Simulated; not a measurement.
# Au2IrSb2, HSE06: a self-consistent calculation at fixed positions

Program: an electronic-structure code (development build), plane waves with its own PAW datasets. The cell is a known structure type with other elements put in, at an estimated volume. It was generated, and needn't be a real material.

## Input

Lengths are in Å, energies in eV and positions fractional. Keys for the starting density, mixing and convergence are left out.

```yaml
crystal:
  lattice:
    - [0.0, 4.502309, 0.0]
    - [4.502309, 0.0, 0.0]
    - [2.251155, 2.251155, -5.416444]
  atoms:
    - { symbol: Au, position: [0.75, 0.25, 0.5], spin: 0.0 }
    - { symbol: Au, position: [0.25, 0.75, 0.5], spin: 0.0 }
    - { symbol: Ir, position: [0.0, 0.0, 0.0], spin: 1.0 }
    - { symbol: Sb, position: [0.3881, 0.3881, 0.2238], spin: 0.0 }
    - { symbol: Sb, position: [0.6119, 0.6119, 0.7762], spin: 0.0 }
kpoints:
  mp_grid: { grid: [4, 4, 4], shift: [0, 0, 0] }
magnetization:
  spin_polarized: true
scf:
  occupations: { method: fermi_dirac }
hamiltonian:
  pseudopotentials: { kind: paw }
  xc: hse06
basis:
  ecutwfc: 420
```

## Result

- Free energy: -51213.6227 eV per cell, -10242.7245 eV per atom (its zero depends on the PAW datasets)
- Energy extrapolated to zero smearing: -51213.5949 eV per cell
- Valence electrons: 85
- k-points at the start of the run: 13
- Spin: collinear
- Total spin moment of the cell: about 1.6 μB

Electrons near each atom are the smooth valence density's integral over a sphere (radii in Å: Au 1.40, Ir 1.40, Sb 1.40). The spheres may overlap, only waves up to 11 Å⁻¹ are summed, and the values aren't ionic charges. The spin moments are the program's own, from other spheres that don't overlap.

| Atom | Electrons | Spin moment, μB |
|---|---|---|
| Au 1 | 17.94 | 0.04 |
| Au 2 | 17.94 | 0.04 |
| Ir 3 | 15.44 | 1.47 |
| Sb 4 | 13.32 | 0.01 |
| Sb 5 | 13.32 | 0.01 |

Long-wave Fourier components of the smooth valence density, as its integral over the cell times exp(-iG·r), in electrons:

| h k l | d, Å | Re | Im |
|---|---|---|---|
| 0 0 1 | 5.416 | -14.0 | 0.00 |
| 0 1 0 | 4.157 | -4.06 | 0.00 |
| 0 1 1 | 4.157 | -4.06 | 0.00 |
| 1 0 0 | 4.157 | -4.06 | 0.00 |
| 1 0 1 | 4.157 | -4.06 | 0.00 |
| 1 -1 0 | 3.184 | 4.34 | 0.00 |
| 1 1 1 | 3.184 | 4.34 | 0.00 |
| 0 1 2 | 2.817 | 17.9 | 0.00 |
| 0 1 -1 | 2.817 | 17.9 | 0.00 |
| 1 0 2 | 2.817 | 17.9 | 0.00 |
| 1 0 -1 | 2.817 | 17.9 | 0.00 |
| 1 1 0 | 2.745 | 33.3 | 0.00 |
| 1 -1 1 | 2.745 | 33.3 | 0.00 |
| 1 -1 -1 | 2.745 | 33.3 | 0.00 |

This state isn't known to be the ground state.
